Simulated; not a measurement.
# HoO, a composed functional: a self-consistent calculation at fixed positions

Program: an electronic-structure code (development build), plane waves with its own PAW datasets. The cell is a known structure type with other elements put in, then strained and with its atoms displaced. It was generated, and needn't be a real material.

## Input

Lengths are in Å, energies in eV and positions fractional. Keys for the starting density, mixing and convergence are left out.

```yaml
crystal:
  lattice:
    - [-0.002713, 2.563342, 2.56802]
    - [2.569842, 0.001305, 2.564001]
    - [2.576943, 2.566424, -0.005795]
  atoms:
    - { symbol: Ho, position: [0.004251, 0.99118, 0.049912] }
    - { symbol: O, position: [0.466775, 0.521032, 0.522253] }
kpoints:
  mp_grid: { grid: [6, 6, 6], shift: [0.0, 0.0, 0.0] }
magnetization:
  spin_polarized: false
scf:
  occupations: { method: fermi_dirac }
  lower_state_search: standard
hamiltonian:
  pseudopotentials: { kind: paw }
  xc: { exchange: r2scan, correlation: pbe }
basis:
  ecutwfc: 500
```

## Result

- Free energy: -11897.9909 eV per cell, -5948.9954 eV per atom (its zero depends on the PAW datasets)
- Energy extrapolated to zero smearing: -11897.8107 eV per cell
- Valence electrons: 27
- k-points at the start of the run: 112
- Spin: not polarised

Electrons near each atom are the smooth valence density's integral over a sphere (radii in Å: Ho 1.40, O 0.95). The spheres may overlap, only waves up to 11 Å⁻¹ are summed, and the values aren't ionic charges.

| Atom | Electrons |
|---|---|
| Ho 1 | 18.91 |
| O 2 | 5.64 |

Long-wave Fourier components of the smooth valence density, as its integral over the cell times exp(-iG·r), in electrons:

| h k l | d, Å | Re | Im |
|---|---|---|---|
| 0 0 1 | 2.973 | 8.40 | -3.55 |
| 1 0 0 | 2.968 | 9.10 | -1.30 |
| 1 1 1 | 2.964 | 8.46 | -3.51 |
| 0 1 0 | 2.962 | 9.01 | 1.34 |
| 0 1 1 | 2.575 | 15.7 | -4.21 |
| 1 1 0 | 2.569 | 16.2 | 0.67 |
| 1 0 1 | 2.564 | 15.5 | -3.76 |
| 1 0 -1 | 1.822 | 10.4 | 3.25 |
| 1 1 2 | 1.818 | 9.40 | -5.20 |
| 0 1 -1 | 1.815 | 10.3 | 3.01 |
| 1 -1 0 | 1.815 | 10.7 | 0.19 |
| 1 2 1 | 1.815 | 10.6 | -2.39 |
| 2 1 1 | 1.814 | 10.4 | -2.16 |
| 0 1 2 | 1.554 | 3.75 | -2.76 |

This state isn't known to be the ground state.
